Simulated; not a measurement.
# Pd2FeAl3, r2SCAN: a self-consistent calculation at fixed positions

Program: an electronic-structure code (development build), plane waves with its own PAW datasets. The cell is a known structure type with other elements put in, then strained and with its atoms displaced. It was generated, and needn't be a real material.

## Input

Lengths are in Å, energies in eV and positions fractional. Keys for the starting density, mixing and convergence are left out.

```yaml
crystal:
  lattice:
    - [5.002239, 0.003147, 0.003767]
    - [-2.498394, 4.320784, -0.043557]
    - [0.00289, -0.036925, 3.796994]
  atoms:
    - { symbol: Pd, position: [0.321198, 0.624298, 0.003533] }
    - { symbol: Pd, position: [0.667199, 0.32725, 0.99935] }
    - { symbol: Fe, position: [0.013618, 0.007314, 0.023073] }
    - { symbol: Al, position: [0.515187, 0.969539, 0.476578] }
    - { symbol: Al, position: [0.480395, 0.496581, 0.49695] }
    - { symbol: Al, position: [0.028305, 0.498026, 0.544811] }
kpoints:
  mp_grid: { grid: [4, 4, 5], shift: [0.0, 0.5, 0.5] }
magnetization:
  spin_polarized: false
scf:
  occupations: { method: fermi_dirac }
  lower_state_search: "off"
hamiltonian:
  pseudopotentials: { kind: paw }
  xc: r2scan
basis:
  ecutwfc: 500
```

## Result

- Free energy: -20076.0619 eV per cell, -3346.0103 eV per atom (its zero depends on the PAW datasets)
- Energy extrapolated to zero smearing: -20075.9718 eV per cell
- Valence electrons: 61
- k-points at the start of the run: 40
- Spin: not polarised

Electrons near each atom are the smooth valence density's integral over a sphere (radii in Å: Pd 1.40, Fe 1.40, Al 1.40). The spheres may overlap, only waves up to 11 Å⁻¹ are summed, and the values aren't ionic charges.

| Atom | Electrons |
|---|---|
| Pd 1 | 18.12 |
| Pd 2 | 17.81 |
| Fe 3 | 15.25 |
| Al 4 | 2.86 |
| Al 5 | 3.14 |
| Al 6 | 3.15 |

Long-wave Fourier components of the smooth valence density, as its integral over the cell times exp(-iG·r), in electrons:

| h k l | d, Å | Re | Im |
|---|---|---|---|
| 1 0 0 | 4.332 | -1.41 | -1.94 |
| 1 -1 0 | 4.327 | -0.32 | 1.75 |
| 0 1 0 | 4.322 | -4.97 | -3.03 |
| 0 0 1 | 3.796 | 36.7 | -1.98 |
| 0 1 -1 | 2.880 | -1.94 | -0.99 |
| 1 -1 1 | 2.869 | 1.89 | -1.25 |
| 1 0 -1 | 2.867 | 1.36 | 0.13 |
| 1 0 1 | 2.843 | 0.62 | -2.53 |
| 1 -1 -1 | 2.838 | 1.48 | 2.03 |
| 0 1 1 | 2.825 | -1.58 | -4.25 |
| 2 -1 0 | 2.501 | 29.6 | -2.88 |
| 1 1 0 | 2.498 | 29.1 | 2.34 |
| 1 -2 0 | 2.495 | 28.7 | -5.05 |
| 2 0 0 | 2.166 | -0.65 | -2.20 |

This state isn't known to be the ground state.
